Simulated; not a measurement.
# Ge2Tb2Ti2, PBE +U: a self-consistent calculation at fixed positions

Program: an electronic-structure code (development build), plane waves with its own PAW datasets. The cell matches entry 1522161 of the Crystallography Open Database, at 1.023 times its volume per atom.

## Input

Lengths are in Å, energies in eV and positions fractional. Keys for the starting density, mixing and convergence are left out.

```yaml
crystal:
  lattice:
    - [4.09000166, 0.0, 0.0]
    - [0.0, 4.09000166, 0.0]
    - [0.0, 0.0, 7.73160452]
  atoms:
    - { symbol: Ge, position: [0.25, 0.25, 0.2427] }
    - { symbol: Ge, position: [0.75, 0.75, 0.7573] }
    - { symbol: Tb, position: [0.25, 0.25, 0.6526] }
    - { symbol: Tb, position: [0.75, 0.75, 0.3474] }
    - { symbol: Ti, position: [0.75, 0.25, 0.0] }
    - { symbol: Ti, position: [0.25, 0.75, 0.0] }
kpoints:
  mp_grid: { grid: [5, 5, 3], shift: [0.0, 0.0, 0.5] }
magnetization:
  spin_polarized: true
scf:
  occupations: { method: fermi_dirac }
hamiltonian:
  pseudopotentials: { kind: paw }
  xc: pbe
  hubbard:
    projectors: all-electron-ortho-atomic
    sites:
      - { species: Tb, l: f, u_eff: 6.61 }
      - { species: Ti, l: d, u_eff: 1.26 }
basis:
  ecutwfc: 420
```

## Result

- Free energy: -33477.8370 eV per cell, -5579.6395 eV per atom (its zero depends on the PAW datasets)
- Energy extrapolated to zero smearing: -33477.7800 eV per cell
- Valence electrons: 90
- k-points at the start of the run: 12
- Spin: collinear
- Total spin moment of the cell: about 11.1 μB

Electrons near each atom are the smooth valence density's integral over a sphere (radii in Å: Ge 1.40, Tb 1.40, Ti 1.40). The spheres may overlap, only waves up to 11 Å⁻¹ are summed, and the values aren't ionic charges. The spin moments are the program's own, from other spheres that don't overlap.

| Atom | Electrons | Spin moment, μB |
|---|---|---|
| Ge 1 | 13.15 | -0.02 |
| Ge 2 | 13.15 | -0.02 |
| Tb 3 | 16.71 | 6.22 |
| Tb 4 | 16.71 | 6.22 |
| Ti 5 | 10.81 | -0.82 |
| Ti 6 | 10.81 | -0.82 |

Long-wave Fourier components of the smooth valence density, as its integral over the cell times exp(-iG·r), in electrons:

| h k l | d, Å | Re | Im |
|---|---|---|---|
| 0 0 1 | 7.732 | 3.33 | 0.00 |
| 0 0 2 | 3.866 | -14.0 | 0.00 |
| 1 1 0 | 2.892 | -27.3 | 0.00 |
| 1 -1 0 | 2.892 | 27.3 | 0.00 |
| 0 1 2 | 2.809 | -22.0 | 0.00 |
| 0 1 -2 | 2.809 | 22.0 | 0.00 |
| 1 0 2 | 2.809 | -22.0 | 0.00 |
| 1 0 -2 | 2.809 | 22.0 | 0.00 |
| 1 1 1 | 2.709 | 24.5 | 0.00 |
| 1 1 -1 | 2.709 | 24.5 | 0.00 |
| 1 -1 1 | 2.709 | -24.5 | 0.00 |
| 1 -1 -1 | 2.709 | -24.5 | 0.00 |
| 0 0 3 | 2.577 | 29.7 | 0.00 |
| 1 1 2 | 2.316 | 33.7 | 0.00 |

This state isn't known to be the ground state. An open f shell has many self-consistent states, and a run often ends in a higher one.
